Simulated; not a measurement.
# IrEuO2, PBE: a self-consistent calculation at fixed positions

Program: an electronic-structure code (development build), plane waves with its own PAW datasets. The cell is a known structure type with other elements put in, at an estimated volume. It was generated, and needn't be a real material.

## Input

Lengths are in Å, energies in eV and positions fractional. Keys for the starting density, mixing and convergence are left out.

```yaml
crystal:
  lattice:
    - [1.85238164, 3.20841752, 0.0]
    - [-1.85238164, 3.20841752, 0.0]
    - [0.0, -2.13894501, 5.80719244]
  atoms:
    - { symbol: Ir, position: [0.0, 0.0, 0.0], spin: 1, spin_axis: [1.0, 0.0, 0.0] }
    - { symbol: Eu, position: [0.5, 0.5, 0.5], spin: 7, spin_axis: [1.0, 0.0, 0.0] }
    - { symbol: O, position: [0.108, 0.108, 0.324] }
    - { symbol: O, position: [0.892, 0.892, 0.676] }
kpoints:
  mp_grid: { grid: [6, 6, 3], shift: [0.5, 0.5, 0.0] }
magnetization:
  noncollinear: true
  spin_orbit: false
  spin_spiral: { q: [0.142857, 0.0, 0.0] }
scf:
  occupations: { method: fermi_dirac, width: 0.0129 }
hamiltonian:
  pseudopotentials: { kind: paw }
  xc: pbe
basis:
  ecutwfc: 420
```

## Result

- Free energy: -21837.6355 eV per cell, -5459.4089 eV per atom (its zero depends on the PAW datasets)
- Energy extrapolated to zero smearing: -21837.6343 eV per cell
- Valence electrons: 46
- k-points at the start of the run: 54
- Spin: spinor wavefunctions

Electrons near each atom are the smooth valence density's integral over a sphere (radii in Å: Ir 1.40, Eu 1.40, O 0.95). The spheres may overlap, only waves up to 11 Å⁻¹ are summed, and the values aren't ionic charges. The spin moments are the program's own, under a smooth weight round each atom that overlaps its neighbours', so an atom can show some of a neighbour's spin and they needn't add up to the total. Each is in the spiral's frame at its atom.

| Atom | Electrons | Spin moment (x, y, z), μB |
|---|---|---|
| Ir 1 | 16.05 | -1.18, 0.00, 0.00 |
| Eu 2 | 14.86 | 6.06, 0.00, 0.00 |
| O 3 | 5.77 | -0.26, 0.03, 0.00 |
| O 4 | 5.77 | -0.26, -0.03, 0.00 |

Long-wave Fourier components of the smooth valence density, as its integral over the cell times exp(-iG·r), in electrons:

| h k l | d, Å | Re | Im |
|---|---|---|---|
| 0 0 1 | 5.807 | -4.55 | 0.00 |
| 1 0 0 | 3.155 | 7.32 | 0.00 |
| 0 1 0 | 3.155 | 7.32 | 0.00 |
| 1 1 -1 | 3.155 | 7.33 | 0.00 |
| 1 0 -1 | 3.011 | 21.4 | 0.00 |
| 0 1 -1 | 3.011 | 21.4 | 0.00 |
| 1 1 0 | 3.011 | 21.4 | 0.00 |
| 0 0 2 | 2.904 | 14.1 | 0.00 |
| 1 0 1 | 2.583 | 9.40 | 0.00 |
| 0 1 1 | 2.583 | 9.39 | 0.00 |
| 1 1 -2 | 2.583 | 9.41 | 0.00 |
| 1 0 -2 | 2.360 | -7.28 | 0.00 |
| 0 1 -2 | 2.360 | -7.29 | 0.00 |
| 1 1 1 | 2.360 | -7.27 | 0.00 |

This state isn't known to be the ground state.
